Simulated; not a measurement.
# Pd3Tl3Dy3, PBE: a self-consistent calculation at fixed positions

Program: an electronic-structure code (development build), plane waves with its own PAW datasets. The cell is strained, with displaced atoms. It was generated, and needn't be a real material.

## Input

Lengths are in Å, energies in eV and positions fractional. Keys for the starting density, mixing and convergence are left out.

```yaml
crystal:
  lattice:
    - [7.710179, 0.092635, 0.072433]
    - [-3.774865, 6.523488, -0.034967]
    - [0.034997, 0.000697, 3.643182]
  atoms:
    - { symbol: Pd, position: [0.990004, 0.99507, 0.529594] }
    - { symbol: Pd, position: [0.323787, 0.645918, 0.019728] }
    - { symbol: Pd, position: [0.690051, 0.352392, 0.04821] }
    - { symbol: Tl, position: [0.245044, 0.019402, 0.038542] }
    - { symbol: Tl, position: [0.727271, 0.745128, 0.05383] }
    - { symbol: Tl, position: [0.987708, 0.221974, 0.013599] }
    - { symbol: Dy, position: [0.565988, 0.990442, 0.496924] }
    - { symbol: Dy, position: [0.41976, 0.427208, 0.438898] }
    - { symbol: Dy, position: [0.980988, 0.569227, 0.509943] }
kpoints:
  mp_grid: { grid: [3, 3, 5], shift: [0.0, 0.5, 0.0] }
magnetization:
  spin_polarized: false
scf:
  occupations: { method: fermi_dirac }
  lower_state_search: "off"
hamiltonian:
  pseudopotentials: { kind: paw }
  xc: pbe
basis:
  ecutwfc: 420
```

## Result

- Free energy: -87059.6541 eV per cell, -9673.2949 eV per atom (its zero depends on the PAW datasets)
- Energy extrapolated to zero smearing: -87058.5003 eV per cell
- Valence electrons: 153
- k-points at the start of the run: 23
- Spin: not polarised

Electrons near each atom are the smooth valence density's integral over a sphere (radii in Å: Pd 1.40, Tl 1.40, Dy 1.40). The spheres may overlap, only waves up to 11 Å⁻¹ are summed, and the values aren't ionic charges.

| Atom | Electrons |
|---|---|
| Pd 1 | 17.74 |
| Pd 2 | 17.42 |
| Pd 3 | 17.46 |
| Tl 4 | 11.54 |
| Tl 5 | 11.60 |
| Tl 6 | 11.63 |
| Dy 7 | 17.96 |
| Dy 8 | 18.09 |
| Dy 9 | 18.01 |

Long-wave Fourier components of the smooth valence density, as its integral over the cell times exp(-iG·r), in electrons:

| h k l | d, Å | Re | Im |
|---|---|---|---|
| 1 0 0 | 6.719 | -1.31 | 3.07 |
| 1 -1 0 | 6.579 | 1.38 | 2.22 |
| 0 1 0 | 6.568 | -5.06 | -0.09 |
| 2 -1 0 | 3.854 | 15.6 | -14.1 |
| 1 1 0 | 3.848 | 13.8 | 3.47 |
| 1 -2 0 | 3.768 | 17.3 | 9.58 |
| 0 0 1 | 3.643 | -4.86 | -13.4 |
| 2 0 0 | 3.360 | 18.0 | 6.33 |
| 2 -2 0 | 3.289 | 19.1 | 5.38 |
| 0 2 0 | 3.284 | 28.7 | -2.22 |
| 1 0 1 | 3.225 | -5.30 | 7.99 |
| 1 -1 1 | 3.209 | -5.97 | -1.43 |
| 0 1 1 | 3.186 | -11.2 | 4.89 |
| 0 1 -1 | 3.186 | -5.83 | -9.22 |

This state isn't known to be the ground state.
